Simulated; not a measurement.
# Se4Al2Hg, PBE: a self-consistent calculation at fixed positions

Program: an electronic-structure code (development build), plane waves with its own PAW datasets. The cell is a known structure type with other elements put in, then strained and with its atoms displaced. It was generated, and needn't be a real material.

## Input

Lengths are in Å, energies in eV and positions fractional. Keys for the starting density, mixing and convergence are left out.

```yaml
crystal:
  lattice:
    - [-0.129732, 5.663089, 0.024147]
    - [5.622824, -0.129732, -0.018947]
    - [2.764151, 2.744241, -5.350336]
  atoms:
    - { symbol: Se, position: [0.382628, 0.391481, 0.73651] }
    - { symbol: Se, position: [0.599638, 0.153492, 0.292602] }
    - { symbol: Se, position: [0.890453, 0.876924, 0.749559] }
    - { symbol: Se, position: [0.140297, 0.605175, 0.234102] }
    - { symbol: Al, position: [0.781833, 0.253833, 0.518369] }
    - { symbol: Al, position: [0.512861, 0.508429, 0.008483] }
    - { symbol: Hg, position: [0.948629, 0.010008, 0.029591] }
kpoints:
  mp_grid: { grid: [4, 4, 4], shift: [0.5, 0.0, 0.0] }
magnetization:
  spin_polarized: false
scf:
  occupations: { method: fermi_dirac, width: 0.0449 }
  lower_state_search: "off"
hamiltonian:
  pseudopotentials: { kind: paw }
  xc: pbe
basis:
  ecutwfc: 420
```

## Result

- Free energy: -36768.3406 eV per cell, -5252.6201 eV per atom (its zero depends on the PAW datasets)
- Energy extrapolated to zero smearing: -36768.3406 eV per cell
- Valence electrons: 90
- k-points at the start of the run: 32
- Spin: not polarised

Electrons near each atom are the smooth valence density's integral over a sphere (radii in Å: Se 1.40, Al 1.40, Hg 1.40). The spheres may overlap, only waves up to 11 Å⁻¹ are summed, and the values aren't ionic charges.

| Atom | Electrons |
|---|---|
| Se 1 | 15.10 |
| Se 2 | 15.27 |
| Se 3 | 15.32 |
| Se 4 | 15.29 |
| Al 5 | 2.44 |
| Al 6 | 2.38 |
| Hg 7 | 18.81 |

Long-wave Fourier components of the smooth valence density, as its integral over the cell times exp(-iG·r), in electrons:

| h k l | d, Å | Re | Im |
|---|---|---|---|
| 0 0 1 | 5.353 | 13.1 | -2.56 |
| 1 0 0 | 5.020 | 12.5 | 3.75 |
| 0 1 1 | 4.988 | 8.98 | 4.57 |
| 1 0 1 | 4.986 | 16.7 | 1.06 |
| 0 1 0 | 4.962 | 11.0 | -4.37 |
| 1 -1 0 | 4.082 | 14.9 | 4.10 |
| 1 1 1 | 3.898 | 14.2 | 1.50 |
| 1 -1 -1 | 3.262 | 14.1 | -36.2 |
| 1 -1 1 | 3.229 | 14.1 | 47.9 |
| 1 1 0 | 3.153 | 16.5 | 48.0 |
| 1 1 2 | 3.149 | 9.58 | -44.8 |
| 1 0 -1 | 3.030 | 16.1 | 1.87 |
| 0 1 2 | 3.021 | 19.3 | 0.99 |
| 1 0 2 | 3.007 | 6.46 | -1.72 |

This state isn't known to be the ground state.
